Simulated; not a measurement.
# Tm4S8Ir2, a composed functional: a self-consistent calculation at fixed positions

Program: an electronic-structure code (development build), plane waves with its own PAW datasets. The cell is a known structure type with other elements put in, then strained and with its atoms displaced. It was generated, and needn't be a real material.

## Input

Lengths are in Å, energies in eV and positions fractional. Keys for the starting density, mixing and convergence are left out.

```yaml
crystal:
  lattice:
    - [0.071223, 5.551763, 5.588176]
    - [5.711289, 0.051149, 5.60825]
    - [5.657505, 5.518052, 0.104933]
  atoms:
    - { symbol: Tm, position: [0.634681, 0.622011, 0.622016] }
    - { symbol: Tm, position: [0.117765, 0.629004, 0.625711] }
    - { symbol: Tm, position: [0.628866, 0.621703, 0.128457] }
    - { symbol: Tm, position: [0.626322, 0.12291, 0.631444] }
    - { symbol: S, position: [0.365871, 0.370965, 0.382825] }
    - { symbol: S, position: [0.379905, 0.872991, 0.872545] }
    - { symbol: S, position: [0.381356, 0.377505, 0.878822] }
    - { symbol: S, position: [0.877108, 0.370969, 0.870098] }
    - { symbol: S, position: [0.875902, 0.366747, 0.381398] }
    - { symbol: S, position: [0.869595, 0.865932, 0.884831] }
    - { symbol: S, position: [0.377123, 0.866042, 0.375075] }
    - { symbol: S, position: [0.871662, 0.879927, 0.372401] }
    - { symbol: Ir, position: [0.00026, 0.001035, 0.996322] }
    - { symbol: Ir, position: [0.250787, 0.249415, 0.243701] }
kpoints:
  mp_grid: { grid: [3, 3, 3], shift: [0.0, 0.5, 0.0] }
magnetization:
  spin_polarized: false
scf:
  occupations: { method: fermi_dirac }
  lower_state_search: "off"
hamiltonian:
  pseudopotentials: { kind: paw }
  xc: { exchange: { rpw86: 0.8, rpbe: 0.2 }, correlation: pbesol }
basis:
  ecutwfc: 420
```

## Result

- Free energy: -83308.1987 eV per cell, -5950.5856 eV per atom (its zero depends on the PAW datasets)
- Energy extrapolated to zero smearing: -83307.3618 eV per cell
- Valence electrons: 174
- k-points at the start of the run: 14
- Spin: not polarised

Electrons near each atom are the smooth valence density's integral over a sphere (radii in Å: Tm 1.40, S 1.32, Ir 1.40). The spheres may overlap, only waves up to 11 Å⁻¹ are summed, and the values aren't ionic charges.

| Atom | Electrons |
|---|---|
| Tm 1 | 20.84 |
| Tm 2 | 20.82 |
| Tm 3 | 20.83 |
| Tm 4 | 20.83 |
| S 5 | 5.32 |
| S 6 | 5.35 |
| S 7 | 5.41 |
| S 8 | 5.39 |
| S 9 | 5.39 |
| S 10 | 5.38 |
| S 11 | 5.35 |
| S 12 | 5.38 |
| Ir 13 | 15.68 |
| Ir 14 | 15.70 |

Long-wave Fourier components of the smooth valence density, as its integral over the cell times exp(-iG·r), in electrons:

| h k l | d, Å | Re | Im |
|---|---|---|---|
| 1 1 1 | 6.516 | -14.9 | -13.5 |
| 0 1 0 | 6.435 | -14.2 | 14.2 |
| 1 0 0 | 6.407 | -12.5 | 16.5 |
| 0 0 1 | 6.354 | -13.7 | 14.8 |
| 0 1 1 | 5.648 | 0.96 | -0.33 |
| 1 1 0 | 5.544 | -1.54 | -0.12 |
| 1 0 1 | 5.509 | -2.06 | -0.15 |
| 1 2 1 | 4.001 | 24.3 | -0.58 |
| 1 1 2 | 3.949 | 24.1 | 2.04 |
| 2 1 1 | 3.938 | 24.1 | -1.31 |
| 1 -1 0 | 3.938 | 24.1 | -2.21 |
| 1 0 -1 | 3.913 | 24.0 | -1.91 |
| 0 1 -1 | 3.878 | 23.9 | -1.88 |
| 1 2 2 | 3.421 | 35.3 | -35.5 |

This state isn't known to be the ground state.
